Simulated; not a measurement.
# Be4Pd4, r2SCAN: a self-consistent calculation at fixed positions

Program: an electronic-structure code (development build), plane waves with its own PAW datasets. The cell is a slab in vacuum. It was generated, and needn't be a real material.

## Input

Lengths are in Å, energies in eV and positions fractional. Keys for the starting density, mixing and convergence are left out.

```yaml
crystal:
  lattice:
    - [2.757261, 0.0, 0.0]
    - [0.000915, 2.86857, 0.0]
    - [0.0, 0.0, 27.13829653]
  atoms:
    - { symbol: Be, position: [0.021041, 0.951346, 0.31321052] }
    - { symbol: Be, position: [0.02516, 0.961173, 0.41699196] }
    - { symbol: Be, position: [0.066096, 0.932353, 0.53493704] }
    - { symbol: Be, position: [0.194263, 0.881501, 0.62825732] }
    - { symbol: Pd, position: [0.488319, 0.458344, 0.37060781] }
    - { symbol: Pd, position: [0.568125, 0.409055, 0.47220473] }
    - { symbol: Pd, position: [0.523793, 0.426126, 0.57923921] }
    - { symbol: Pd, position: [0.625058, 0.425708, 0.68678948] }
kpoints:
  mp_grid: { grid: [6, 6, 1], shift: [0.0, 0.5, 0.0] }
magnetization:
  spin_polarized: false
scf:
  occupations: { method: fermi_dirac, width: 0.0357 }
  lower_state_search: "off"
hamiltonian:
  pseudopotentials: { kind: paw }
  xc: r2scan
efield:
  axis: 3
  dipole_correction: true
basis:
  ecutwfc: 500
```

## Result

- Free energy: -28317.5736 eV per cell, -3539.6967 eV per atom (its zero depends on the PAW datasets)
- Energy extrapolated to zero smearing: -28317.5657 eV per cell
- Valence electrons: 80
- k-points at the start of the run: 18
- Spin: not polarised

Electrons near each atom are the smooth valence density's integral over a sphere (radii in Å: Be 1.31, Pd 1.40). The spheres may overlap, only waves up to 11 Å⁻¹ are summed, and the values aren't ionic charges.

| Atom | Electrons |
|---|---|
| Be 1 | 1.48 |
| Be 2 | 2.28 |
| Be 3 | 2.20 |
| Be 4 | 2.32 |
| Pd 5 | 17.60 |
| Pd 6 | 17.46 |
| Pd 7 | 17.78 |
| Pd 8 | 17.24 |

Long-wave Fourier components of the smooth valence density, as its integral over the cell times exp(-iG·r), in electrons:

| h k l | d, Å | Re | Im |
|---|---|---|---|
| 0 0 1 | 27.138 | -58.3 | 8.00 |
| 0 0 2 | 13.569 | 14.1 | -3.44 |
| 0 0 3 | 9.046 | 14.3 | -7.79 |
| 0 0 4 | 6.785 | -12.1 | 8.97 |
| 0 0 5 | 5.428 | -2.29 | 3.64 |
| 0 0 6 | 4.523 | 6.13 | -13.4 |
| 0 0 7 | 3.877 | 1.93 | 3.03 |
| 0 0 8 | 3.392 | -7.20 | 22.9 |
| 0 0 9 | 3.015 | 2.05 | -41.8 |
| 0 1 0 | 2.869 | -38.8 | -18.3 |
| 0 1 1 | 2.853 | 31.8 | 9.08 |
| 0 1 -1 | 2.853 | 24.4 | 18.4 |
| 0 1 2 | 2.807 | -8.75 | -2.88 |
| 0 1 -2 | 2.807 | -3.63 | -6.18 |

This state isn't known to be the ground state.
